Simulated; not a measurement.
# Tm2S4Na2, r2SCAN +U: a self-consistent calculation at fixed positions

Program: an electronic-structure code (development build), plane waves with its own PAW datasets. The cell is a known structure type with other elements put in, at an estimated volume. It was generated, and needn't be a real material.

## Input

Lengths are in Å, energies in eV and positions fractional. Keys for the starting density, mixing and convergence are left out.

```yaml
crystal:
  lattice:
    - [3.94165059, 6.82713626, 0.0]
    - [-1.9708253, 3.41356813, 0.0]
    - [0.0, -2.27570875, 6.59105061]
  atoms:
    - { symbol: Tm, position: [0.0, 0.0, 0.0], spin: 2.0 }
    - { symbol: Tm, position: [0.5, 0.0, 0.0], spin: -2.0 }
    - { symbol: S, position: [0.128745, 0.25749, 0.77247] }
    - { symbol: S, position: [0.628745, 0.25749, 0.77247] }
    - { symbol: S, position: [0.371255, 0.74251, 0.22753] }
    - { symbol: S, position: [0.871255, 0.74251, 0.22753] }
    - { symbol: Na, position: [0.25, 0.5, 0.5] }
    - { symbol: Na, position: [0.75, 0.5, 0.5] }
kpoints:
  mp_grid: { grid: [3, 5, 3], shift: [0.0, 0.5, 0.0] }
magnetization:
  spin_polarized: true
scf:
  occupations: { method: fermi_dirac }
hamiltonian:
  pseudopotentials: { kind: paw }
  xc: r2scan
  hubbard:
    projectors: all-electron-ortho-atomic
    sites: [{ species: Tm, l: f, u_eff: 4.84 }]
basis:
  ecutwfc: 500
```

## Result

- Free energy: -32462.1535 eV per cell, -4057.7692 eV per atom (its zero depends on the PAW datasets)
- Energy extrapolated to zero smearing: -32462.1535 eV per cell
- Valence electrons: 88
- k-points at the start of the run: 23
- Spin: collinear
- Total spin moment of the cell: about 0.0 μB

Electrons near each atom are the smooth valence density's integral over a sphere (radii in Å: Tm 1.40, S 1.32, Na 1.40). The spheres may overlap, only waves up to 11 Å⁻¹ are summed, and the values aren't ionic charges. The spin moments are the program's own, from other spheres that don't overlap.

| Atom | Electrons | Spin moment, μB |
|---|---|---|
| Tm 1 | 20.63 | 1.99 |
| Tm 2 | 20.63 | -1.99 |
| S 3 | 5.44 | 0.00 |
| S 4 | 5.44 | 0.00 |
| S 5 | 5.44 | 0.00 |
| S 6 | 5.44 | 0.00 |
| Na 7 | 8.23 | 0.00 |
| Na 8 | 8.23 | 0.00 |

Long-wave Fourier components of the smooth valence density, as its integral over the cell times exp(-iG·r), in electrons:

| h k l | d, Å | Re | Im |
|---|---|---|---|
| 0 0 1 | 6.591 | 27.8 | 0.00 |
| 2 0 0 | 3.364 | 18.5 | 0.00 |
| 0 1 0 | 3.364 | 18.5 | 0.00 |
| 2 1 -1 | 3.364 | 18.5 | 0.00 |
| 0 0 2 | 3.296 | 34.6 | 0.00 |
| 2 0 -1 | 3.227 | 33.9 | 0.00 |
| 0 1 -1 | 3.227 | 33.9 | 0.00 |
| 2 1 0 | 3.227 | 33.9 | 0.00 |
| 2 0 1 | 2.809 | 52.2 | 0.00 |
| 0 1 1 | 2.809 | 52.2 | 0.00 |
| 2 1 -2 | 2.809 | 52.2 | 0.00 |
| 0 1 -2 | 2.584 | 13.9 | 0.00 |
| 2 1 1 | 2.584 | 13.9 | 0.00 |
| 2 0 -2 | 2.584 | 13.9 | 0.00 |

This state isn't known to be the ground state. An open f shell has many self-consistent states, and a run often ends in a higher one.
